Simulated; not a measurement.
# Tl2Ti2S10P2, a composed functional +U: a self-consistent calculation at fixed positions

Program: an electronic-structure code (development build), plane waves with its own PAW datasets. The cell is a crystal's, with a point defect. It was generated, and needn't be a real material.

## Input

Lengths are in Å, energies in eV and positions fractional. Keys for the starting density, mixing and convergence are left out.

```yaml
crystal:
  lattice:
    - [5.950692, 0.03064, 0.069445]
    - [-0.191459, 6.769969, -0.003012]
    - [-1.060484, -2.472005, 8.859753]
  symmetry: { detect: false, time_reversal: true }
  atoms:
    - { symbol: Tl, position: [0.261208, 0.312826, 0.541752] }
    - { symbol: Tl, position: [0.700556, 0.678332, 0.445915] }
    - { symbol: Ti, position: [0.509361, 0.283795, 0.014562], spin: 1.0 }
    - { symbol: Ti, position: [0.516763, 0.69363, 0.997648], spin: -1.0 }
    - { symbol: S, position: [0.752627, 0.084522, 0.26741] }
    - { symbol: P, position: [0.274517, 0.874086, 0.745532] }
    - { symbol: S, position: [0.38614, 0.031663, 0.177221] }
    - { symbol: P, position: [0.641107, 0.925943, 0.835005] }
    - { symbol: S, position: [0.342474, 0.551465, 0.155199] }
    - { symbol: S, position: [0.673694, 0.458481, 0.868286] }
    - { symbol: S, position: [0.828474, 0.309689, 0.17672] }
    - { symbol: S, position: [0.165388, 0.691887, 0.819316] }
    - { symbol: S, position: [0.15259, 0.156225, 0.833423] }
    - { symbol: S, position: [0.872418, 0.839092, 0.178156] }
    - { symbol: S, position: [0.771213, 0.179257, 0.494791] }
    - { symbol: S, position: [0.24232, 0.82673, 0.507371] }
kpoints:
  mp_grid: { grid: [3, 3, 2], shift: [0.5, 0.0, 0.0] }
magnetization:
  spin_polarized: true
scf:
  occupations: { method: fermi_dirac, width: 0.0259 }
  lower_state_search: "off"
hamiltonian:
  pseudopotentials: { kind: paw }
  xc:
    exchange: { pbe: { weight: 1.0, kappa: 1.101, mu: 0.2438 } }
    correlation: { pbe: 1.0 }
  hubbard:
    projectors: all-electron-ortho-atomic
    sites: [{ l: d, u_eff: 3.98, site: 2 }, { l: d, u_eff: 3.98, site: 3 }]
total_charge: 1
basis:
  ecutwfc: 420
```

## Result

- Free energy: -38621.9143 eV per cell, -2413.8696 eV per atom (its zero depends on the PAW datasets)
- Energy extrapolated to zero smearing: -38621.9102 eV per cell
- Valence electrons: 119
- k-points at the start of the run: 10
- Spin: collinear
- Total spin moment of the cell: about -0.9 μB

Electrons near each atom are the smooth valence density's integral over a sphere (radii in Å: Tl 1.40, Ti 1.40, S 1.32, P 1.39). The spheres may overlap, only waves up to 11 Å⁻¹ are summed, and the values aren't ionic charges. The spin moments are the program's own, from other spheres that don't overlap.

| Atom | Electrons | Spin moment, μB |
|---|---|---|
| Tl 1 | 11.13 | 0.00 |
| Tl 2 | 11.13 | -0.03 |
| Ti 3 | 11.11 | -0.03 |
| Ti 4 | 11.34 | -0.01 |
| S 5 | 6.28 | 0.00 |
| P 6 | 6.04 | 0.00 |
| S 7 | 5.25 | -0.04 |
| P 8 | 4.40 | -0.19 |
| S 9 | 5.44 | -0.03 |
| S 10 | 5.58 | -0.01 |
| S 11 | 5.57 | -0.01 |
| S 12 | 5.92 | -0.01 |
| S 13 | 5.42 | -0.05 |
| S 14 | 5.67 | 0.00 |
| S 15 | 5.33 | 0.00 |
| S 16 | 5.29 | -0.08 |

Long-wave Fourier components of the smooth valence density, as its integral over the cell times exp(-iG·r), in electrons:

| h k l | d, Å | Re | Im |
|---|---|---|---|
| 0 0 1 | 8.871 | 9.09 | -4.18 |
| 0 1 0 | 6.523 | -2.74 | 0.86 |
| 0 1 -1 | 6.092 | -1.38 | 1.95 |
| 1 0 0 | 5.910 | -24.1 | 1.56 |
| 1 0 -1 | 5.202 | -33.6 | 0.06 |
| 0 1 1 | 4.690 | -4.10 | -1.05 |
| 1 0 1 | 4.677 | -1.71 | 4.47 |
| 1 -1 0 | 4.500 | 11.3 | 1.56 |
| 0 0 2 | 4.436 | 19.6 | 0.56 |
| 1 1 -1 | 4.306 | 7.02 | 1.62 |
| 1 1 0 | 4.269 | 3.21 | -2.87 |
| 0 1 -2 | 4.233 | -5.11 | -1.81 |
| 1 -1 1 | 4.181 | -0.60 | -3.51 |
| 1 -1 -1 | 3.864 | -7.78 | -3.20 |

This state isn't known to be the ground state.
